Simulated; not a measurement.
# As2CaCd2, r2SCANh: a self-consistent calculation at fixed positions

Program: an electronic-structure code (development build), plane waves with its own PAW datasets. The cell is a known structure type with other elements put in, at an estimated volume. It was generated, and needn't be a real material.

## Input

Lengths are in Å, energies in eV and positions fractional. Keys for the starting density, mixing and convergence are left out.

```yaml
crystal:
  lattice:
    - [4.380186, 0.0, 0.0]
    - [-2.190093, 3.793355, 0.0]
    - [0.0, 0.0, 7.377488]
  atoms:
    - { symbol: As, position: [0.3333, 0.6667, 0.2583] }
    - { symbol: As, position: [0.6667, 0.3333, 0.7417] }
    - { symbol: Ca, position: [0.0, 0.0, 0.0] }
    - { symbol: Cd, position: [0.3333, 0.6667, 0.6303] }
    - { symbol: Cd, position: [0.6667, 0.3333, 0.3697] }
kpoints:
  mp_grid: { grid: [3, 3, 2], shift: [0, 0, 0] }
magnetization:
  spin_polarized: false
scf:
  occupations: { method: fermi_dirac }
hamiltonian:
  pseudopotentials: { kind: paw }
  xc: r2scanh
basis:
  ecutwfc: 500
```

## Result

The hybrid ran on the mesh above. Its free energy and density were then corrected to a 5×5×3 mesh, by adding the change that an r2SCAN run showed between the two meshes.

- Free energy: -28089.8189 eV per cell, -5617.9638 eV per atom (its zero depends on the PAW datasets)
- Valence electrons: 80
- k-points at the start of the run: 8
- Spin: not polarised

Electrons near each atom are the smooth valence density's integral over a sphere (radii in Å: As 1.40, Ca 1.40, Cd 1.40). The spheres may overlap, only waves up to 11 Å⁻¹ are summed, and the values aren't ionic charges.

| Atom | Electrons |
|---|---|
| As 1 | 14.23 |
| As 2 | 14.23 |
| Ca 3 | 8.32 |
| Cd 4 | 18.80 |
| Cd 5 | 18.80 |

Long-wave Fourier components of the smooth valence density, as its integral over the cell times exp(-iG·r), in electrons:

| h k l | d, Å | Re | Im |
|---|---|---|---|
| 0 0 1 | 7.378 | -18.0 | 0.00 |
| 0 1 0 | 3.793 | -20.4 | 0.00 |
| 1 0 0 | 3.793 | -20.4 | 0.00 |
| 1 -1 0 | 3.793 | -20.4 | 0.00 |
| 0 0 2 | 3.689 | -18.3 | 0.00 |
| 0 1 1 | 3.373 | 17.1 | 0.00 |
| 0 1 -1 | 3.373 | 15.9 | 0.00 |
| 1 0 1 | 3.373 | 15.9 | 0.00 |
| 1 0 -1 | 3.373 | 17.1 | 0.00 |
| 1 -1 1 | 3.373 | 17.1 | 0.00 |
| 1 -1 -1 | 3.373 | 15.9 | 0.00 |
| 0 1 2 | 2.644 | 34.5 | 0.00 |
| 0 1 -2 | 2.644 | -4.63 | 0.00 |
| 1 0 2 | 2.644 | -4.63 | 0.00 |

This state isn't known to be the ground state.
